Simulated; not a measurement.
# Os4B8, PBE: a self-consistent calculation at fixed positions

Program: an electronic-structure code (development build), plane waves with its own PAW datasets. The cell is disordered. It was generated, and needn't be a real material.

## Input

Lengths are in Å, energies in eV and positions fractional. Keys for the starting density, mixing and convergence are left out.

```yaml
crystal:
  lattice:
    - [4.241597, -0.028419, -0.148292]
    - [0.92462, 5.744312, 0.20029]
    - [0.818486, -0.096407, 4.699886]
  atoms:
    - { symbol: Os, position: [0.244915, 0.389252, 0.38985] }
    - { symbol: Os, position: [0.17294, 0.077066, 0.920078] }
    - { symbol: Os, position: [0.264743, 0.828322, 0.430793] }
    - { symbol: Os, position: [0.160278, 0.634139, 0.93792] }
    - { symbol: B, position: [0.915772, 0.139805, 0.348814] }
    - { symbol: B, position: [0.824231, 0.899205, 0.743729] }
    - { symbol: B, position: [0.751251, 0.337899, 0.049347] }
    - { symbol: B, position: [0.728506, 0.464708, 0.395125] }
    - { symbol: B, position: [0.735943, 0.603746, 0.727992] }
    - { symbol: B, position: [0.543029, 0.087506, 0.555949] }
    - { symbol: B, position: [0.571424, 0.076344, 0.171897] }
    - { symbol: B, position: [0.522912, 0.35155, 0.751748] }
kpoints:
  mp_grid: { grid: [4, 3, 4], shift: [0.5, 0.0, 0.0] }
magnetization:
  spin_polarized: false
scf:
  occupations: { method: fermi_dirac }
  lower_state_search: "off"
hamiltonian:
  pseudopotentials: { kind: paw }
  xc: pbe
basis:
  ecutwfc: 420
```

## Result

- Free energy: -46778.3801 eV per cell, -3898.1983 eV per atom (its zero depends on the PAW datasets)
- Energy extrapolated to zero smearing: -46778.3028 eV per cell
- Valence electrons: 88
- k-points at the start of the run: 24
- Spin: not polarised

Electrons near each atom are the smooth valence density's integral over a sphere (radii in Å: Os 1.40, B 1.15). The spheres may overlap, only waves up to 11 Å⁻¹ are summed, and the values aren't ionic charges.

| Atom | Electrons |
|---|---|
| Os 1 | 15.43 |
| Os 2 | 15.29 |
| Os 3 | 15.18 |
| Os 4 | 15.18 |
| B 5 | 3.37 |
| B 6 | 3.15 |
| B 7 | 3.21 |
| B 8 | 3.31 |
| B 9 | 3.07 |
| B 10 | 3.62 |
| B 11 | 3.16 |
| B 12 | 3.36 |

Long-wave Fourier components of the smooth valence density, as the integral over the cell of the density times exp(-iG·r), in electrons:

| h k l | d, Å | Re | Im |
|---|---|---|---|
| 0 1 0 | 5.754 | -0.30 | 1.27 |
| 0 0 1 | 4.726 | -0.79 | -0.92 |
| 1 0 0 | 4.159 | 7.53 | -33.3 |
| 0 1 1 | 3.690 | -1.20 | 3.27 |
| 1 1 0 | 3.633 | 6.28 | 2.67 |
| 0 1 -1 | 3.615 | 6.53 | -3.77 |
| 1 0 1 | 3.350 | 6.06 | 3.75 |
| 1 -1 0 | 3.158 | -5.52 | -3.01 |
| 1 1 1 | 3.079 | 2.04 | 0.01 |
| 1 0 -1 | 2.935 | 11.9 | -2.41 |
| 0 2 0 | 2.877 | 2.70 | -0.45 |
| 1 -1 1 | 2.741 | 6.75 | -1.57 |
| 1 1 -1 | 2.716 | -0.63 | -0.74 |
| 1 2 0 | 2.547 | 2.62 | -5.99 |

This state isn't known to be the ground state.
